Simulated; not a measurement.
# La2Ni2N3B2, r2SCAN: a self-consistent calculation at fixed positions

Program: an electronic-structure code (development build), plane waves with its own PAW datasets. The cell is a crystal's, with a point defect. It was generated, and needn't be a real material.

## Input

Lengths are in Å, energies in eV and positions fractional. Keys for the starting density, mixing and convergence are left out.

```yaml
crystal:
  lattice:
    - [-0.021319, 3.734482, 0.017719]
    - [3.763566, -0.021319, -0.014093]
    - [1.909975, 1.807733, -10.252821]
  atoms:
    - { symbol: La, position: [0.638424, 0.585888, 0.737194] }
    - { symbol: Ni, position: [0.258396, 0.755032, 0.4935] }
    - { symbol: Ni, position: [0.721529, 0.255295, 0.504801] }
    - { symbol: "N", position: [0.13525, 0.084899, 0.761786] }
    - { symbol: "N", position: [0.847411, 0.855802, 0.255118] }
    - { symbol: La, position: [0.001246, 0.015181, 0.00695] }
    - { symbol: "N", position: [0.521849, 0.495289, 0.990876] }
    - { symbol: B, position: [0.164665, 0.211024, 0.619621] }
    - { symbol: B, position: [0.806402, 0.817472, 0.400822] }
kpoints:
  mp_grid: { grid: [5, 5, 2], shift: [0.5, 0.0, 0.5] }
magnetization:
  spin_polarized: false
scf:
  occupations: { method: gaussian, width: 0.01 }
  lower_state_search: "off"
hamiltonian:
  pseudopotentials: { kind: paw }
  xc: r2scan
basis:
  ecutwfc: 500
```

## Result

- Free energy: -25691.8398 eV per cell, -2854.6489 eV per atom (its zero depends on the PAW datasets)
- Energy extrapolated to zero smearing: -25691.8394 eV per cell
- Valence electrons: 79
- k-points at the start of the run: 25
- Spin: not polarised

Electrons near each atom are the smooth valence density's integral over a sphere (radii in Å: La 1.40, Ni 1.38, N 1.02, B 1.15). The spheres may overlap, only waves up to 11 Å⁻¹ are summed, and the values aren't ionic charges.

| Atom | Electrons |
|---|---|
| La 1 | 8.30 |
| Ni 2 | 17.81 |
| Ni 3 | 17.83 |
| N 4 | 5.04 |
| N 5 | 4.64 |
| La 6 | 8.18 |
| N 7 | 4.67 |
| B 8 | 3.28 |
| B 9 | 3.21 |

Long-wave Fourier components of the smooth valence density, as its integral over the cell times exp(-iG·r), in electrons:

| h k l | d, Å | Re | Im |
|---|---|---|---|
| 0 0 1 | 10.254 | -25.1 | 9.71 |
| 0 0 2 | 5.127 | 28.8 | -0.18 |
| 0 1 1 | 3.706 | 6.41 | -5.41 |
| 0 1 0 | 3.697 | 3.53 | 3.05 |
| 1 0 0 | 3.680 | 0.76 | 4.75 |
| 1 0 1 | 3.668 | 6.90 | -3.47 |
| 0 0 3 | 3.418 | -17.9 | -5.01 |
| 0 1 2 | 3.307 | -4.70 | -2.79 |
| 1 0 -1 | 3.290 | 0.69 | 2.71 |
| 0 1 -1 | 3.286 | -4.51 | 2.49 |
| 1 0 2 | 3.264 | -3.53 | -2.96 |
| 0 1 3 | 2.783 | 1.76 | 0.90 |
| 1 0 -2 | 2.774 | -4.67 | -2.22 |
| 0 1 -2 | 2.763 | 2.22 | -3.30 |

This state isn't known to be the ground state.
